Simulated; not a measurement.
# Ge2Mn6C2, a composed functional: a self-consistent calculation at fixed positions

Program: an electronic-structure code (development build), plane waves with its own PAW datasets. The cell is strained, with displaced atoms. It was generated, and needn't be a real material.

## Input

Lengths are in Å, energies in eV and positions fractional. Keys for the starting density, mixing and convergence are left out.

```yaml
crystal:
  lattice:
    - [0.050156, 5.518312, 0.020386]
    - [5.286968, 0.050156, 0.009679]
    - [2.661305, 2.768949, -4.038374]
  atoms:
    - { symbol: Ge, position: [0.710623, 0.24936, 0.504486] }
    - { symbol: Ge, position: [0.241948, 0.74723, 0.498498] }
    - { symbol: Mn, position: [0.667782, 0.151491, 0.021568] }
    - { symbol: Mn, position: [0.223493, 0.282635, 0.997416] }
    - { symbol: Mn, position: [0.332369, 0.797155, 0.025686] }
    - { symbol: Mn, position: [0.877475, 0.748474, 0.934683] }
    - { symbol: C, position: [0.912009, 0.968616, 0.081394] }
    - { symbol: C, position: [0.521266, 0.523544, 0.973264] }
    - { symbol: Mn, position: [0.302477, 0.276656, 0.465437] }
    - { symbol: Mn, position: [0.718292, 0.748319, 0.482068] }
kpoints:
  mp_grid: { grid: [4, 4, 5], shift: [0.0, 0.0, 0.0] }
magnetization:
  spin_polarized: false
scf:
  occupations: { method: fermi_dirac }
  lower_state_search: "off"
hamiltonian:
  pseudopotentials: { kind: paw }
  xc: { exchange: rpw86, correlation: lyp }
basis:
  ecutwfc: 420
```

## Result

- Free energy: -32698.5394 eV per cell, -3269.8539 eV per atom (its zero depends on the PAW datasets)
- Energy extrapolated to zero smearing: -32698.2875 eV per cell
- Valence electrons: 126
- k-points at the start of the run: 42
- Spin: not polarised

Electrons near each atom are the smooth valence density's integral over a sphere (radii in Å: Ge 1.40, Mn 1.40, C 1.06). The spheres may overlap, only waves up to 11 Å⁻¹ are summed, and the values aren't ionic charges.

| Atom | Electrons |
|---|---|
| Ge 1 | 13.22 |
| Ge 2 | 13.48 |
| Mn 3 | 15.50 |
| Mn 4 | 14.83 |
| Mn 5 | 15.17 |
| Mn 6 | 15.25 |
| C 7 | 4.70 |
| C 8 | 4.15 |
| Mn 9 | 14.80 |
| Mn 10 | 15.57 |

Long-wave Fourier components of the smooth valence density, as its integral over the cell times exp(-iG·r), in electrons:

| h k l | d, Å | Re | Im |
|---|---|---|---|
| 1 0 0 | 4.577 | -10.7 | -1.50 |
| 1 0 1 | 4.546 | 1.61 | 2.01 |
| 0 1 0 | 4.435 | 5.90 | 3.34 |
| 0 1 1 | 4.421 | 5.27 | -1.68 |
| 0 0 1 | 4.053 | 6.54 | -3.33 |
| 1 1 1 | 3.853 | -3.08 | 2.47 |
| 1 -1 0 | 3.782 | 3.20 | -2.07 |
| 1 1 0 | 2.804 | -2.47 | 16.0 |
| 1 1 2 | 2.782 | -5.57 | -3.18 |
| 1 -1 -1 | 2.769 | -4.52 | 1.46 |
| 1 -1 1 | 2.762 | 2.75 | 4.91 |
| 2 0 1 | 2.759 | 16.3 | 14.2 |
| 0 2 1 | 2.643 | 12.3 | -2.47 |
| 1 0 -1 | 2.434 | 7.66 | -5.80 |

This state isn't known to be the ground state.
